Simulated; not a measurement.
# Hg2Ce2Cs2Se6, r2SCAN +U: a self-consistent calculation at fixed positions

Program: an electronic-structure code (development build), plane waves with its own PAW datasets. The cell is a slab in vacuum. It was generated, and needn't be a real material.

## Input

Lengths are in Å, energies in eV and positions fractional. Keys for the starting density, mixing and convergence are left out.

```yaml
crystal:
  lattice:
    - [7.894204, 0.0, 0.0]
    - [1.094518, -4.183143, 0.0]
    - [0.0, 0.0, 26.17902699]
  atoms:
    - { symbol: Hg, position: [0.12007, 0.483249, 0.46699874] }
    - { symbol: Hg, position: [0.86779, 0.647366, 0.67531261] }
    - { symbol: Ce, position: [0.98805, 0.983847, 0.56434078] }
    - { symbol: Ce, position: [0.991018, 0.001336, 0.33433151] }
    - { symbol: Cs, position: [0.496394, 0.774318, 0.46313461] }
    - { symbol: Cs, position: [0.484844, 0.276025, 0.66941035] }
    - { symbol: Se, position: [0.240888, 0.415526, 0.5326035] }
    - { symbol: Se, position: [0.751313, 0.606643, 0.32468739] }
    - { symbol: Se, position: [0.743712, 0.617385, 0.57586688] }
    - { symbol: Se, position: [0.277125, 0.433587, 0.37454174] }
    - { symbol: Se, position: [0.91449, 0.068334, 0.46131893] }
    - { symbol: Se, position: [0.1057, 0.067439, 0.66761823] }
kpoints:
  mp_grid: { grid: [3, 4, 1], shift: [0.5, 0.5, 0.0] }
magnetization:
  spin_polarized: false
scf:
  occupations: { method: fermi_dirac, width: 0.1381 }
  lower_state_search: "off"
hamiltonian:
  pseudopotentials: { kind: paw }
  xc: r2scan
  hubbard:
    projectors: all-electron-ortho-atomic
    sites: [{ species: Ce, l: f, u_eff: 2.01 }]
efield:
  axis: 3
  dipole_correction: true
basis:
  ecutwfc: 500
```

## Result

- Free energy: -85083.5671 eV per cell, -7090.2973 eV per atom (its zero depends on the PAW datasets)
- Energy extrapolated to zero smearing: -85083.3107 eV per cell
- Valence electrons: 178
- k-points at the start of the run: 6
- Spin: not polarised

Electrons near each atom are the smooth valence density's integral over a sphere (radii in Å: Hg 1.40, Ce 1.40, Cs 1.40, Se 1.40). The spheres may overlap, only waves up to 11 Å⁻¹ are summed, and the values aren't ionic charges.

| Atom | Electrons |
|---|---|
| Hg 1 | 19.33 |
| Hg 2 | 18.56 |
| Ce 3 | 9.25 |
| Ce 4 | 9.13 |
| Cs 5 | 6.70 |
| Cs 6 | 6.69 |
| Se 7 | 16.21 |
| Se 8 | 15.02 |
| Se 9 | 15.09 |
| Se 10 | 14.98 |
| Se 11 | 15.15 |
| Se 12 | 14.99 |

Eigenvalues of the Hubbard occupation matrices (for one spin):

- Ce 3 4f: 0.03 0.03 0.03 0.04 0.10 0.11 0.15
- Ce 4 4f: 0.00 0.01 0.01 0.02 0.03 0.06 0.39

Long-wave Fourier components of the smooth valence density, as its integral over the cell times exp(-iG·r), in electrons:

| h k l | d, Å | Re | Im |
|---|---|---|---|
| 0 0 1 | 26.179 | -130 | 8.83 |
| 0 0 2 | 13.089 | 31.6 | -6.35 |
| 0 0 3 | 8.726 | 27.2 | -4.57 |
| 1 0 0 | 7.637 | 53.6 | 0.33 |
| 1 0 1 | 7.332 | -43.7 | 15.9 |
| 1 0 -1 | 7.332 | -34.0 | -0.45 |
| 1 0 2 | 6.596 | 22.4 | -27.8 |
| 1 0 -2 | 6.596 | -2.86 | -14.3 |
| 0 0 4 | 6.545 | -10.5 | 10.7 |
| 1 0 3 | 5.747 | -13.7 | 17.7 |
| 1 0 -3 | 5.747 | 24.6 | 25.3 |
| 0 0 5 | 5.236 | -36.3 | -5.26 |
| 1 0 4 | 4.970 | 19.6 | 6.59 |
| 1 0 -4 | 4.970 | -12.1 | -22.0 |

This state isn't known to be the ground state.
